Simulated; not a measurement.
# Tb4Pt4Bi2, PBE: a self-consistent calculation at fixed positions

Program: an electronic-structure code (development build), plane waves with its own PAW datasets. The cell is a known structure type with other elements put in, then strained and with its atoms displaced. It was generated, and needn't be a real material.

## Input

Lengths are in Å, energies in eV and positions fractional. Keys for the starting density, mixing and convergence are left out.

```yaml
crystal:
  lattice:
    - [7.986764, -0.08023, 0.092541]
    - [-0.08023, 8.081652, 0.169183]
    - [0.04404, 0.080513, 3.84939]
  atoms:
    - { symbol: Tb, position: [0.177205, 0.664194, 0.484719] }
    - { symbol: Tb, position: [0.31985, 0.171884, 0.482854] }
    - { symbol: Tb, position: [0.832359, 0.326042, 0.502134] }
    - { symbol: Tb, position: [0.680214, 0.82582, 0.499134] }
    - { symbol: Pt, position: [0.37425, 0.875037, 0.014758] }
    - { symbol: Pt, position: [0.127955, 0.376996, 0.996458] }
    - { symbol: Pt, position: [0.625033, 0.120181, 0.031848] }
    - { symbol: Pt, position: [0.883719, 0.614411, 0.002427] }
    - { symbol: Bi, position: [0.992698, 0.0068, 0.016162] }
    - { symbol: Bi, position: [0.496845, 0.515699, 0.99971] }
kpoints:
  mp_grid: { grid: [3, 3, 5], shift: [0.0, 0.0, 0.0] }
magnetization:
  spin_polarized: false
scf:
  occupations: { method: fermi_dirac }
  lower_state_search: "off"
hamiltonian:
  pseudopotentials: { kind: paw }
  xc: pbe
basis:
  ecutwfc: 420
```

## Result

- Free energy: -114649.6002 eV per cell, -11464.9600 eV per atom (its zero depends on the PAW datasets)
- Energy extrapolated to zero smearing: -114647.9112 eV per cell
- Valence electrons: 178
- k-points at the start of the run: 23
- Spin: not polarised

Electrons near each atom are the smooth valence density's integral over a sphere (radii in Å: Tb 1.40, Pt 1.40, Bi 1.40). The spheres may overlap, only waves up to 11 Å⁻¹ are summed, and the values aren't ionic charges.

| Atom | Electrons |
|---|---|
| Tb 1 | 16.87 |
| Tb 2 | 16.83 |
| Tb 3 | 16.85 |
| Tb 4 | 16.83 |
| Pt 5 | 16.94 |
| Pt 6 | 16.98 |
| Pt 7 | 16.93 |
| Pt 8 | 16.95 |
| Bi 9 | 12.82 |
| Bi 10 | 12.81 |

Long-wave Fourier components of the smooth valence density, as its integral over the cell times exp(-iG·r), in electrons:

| h k l | d, Å | Re | Im |
|---|---|---|---|
| 0 1 0 | 8.075 | -1.25 | 0.05 |
| 1 0 0 | 7.984 | 1.97 | -1.07 |
| 1 -1 0 | 5.737 | -21.3 | 4.88 |
| 1 1 0 | 5.620 | -21.6 | -0.84 |
| 0 2 0 | 4.037 | -7.45 | -3.91 |
| 2 0 0 | 3.992 | -12.4 | 2.22 |
| 0 0 1 | 3.846 | 17.6 | -7.46 |
| 1 -2 0 | 3.633 | 5.00 | -0.42 |
| 2 -1 0 | 3.608 | -3.71 | -0.60 |
| 1 2 0 | 3.573 | -3.19 | 1.16 |
| 2 1 0 | 3.550 | 0.93 | 0.77 |
| 0 1 1 | 3.531 | -0.63 | -3.07 |
| 1 0 1 | 3.498 | -1.79 | 1.48 |
| 1 0 -1 | 3.433 | 0.54 | -2.15 |

This state isn't known to be the ground state.
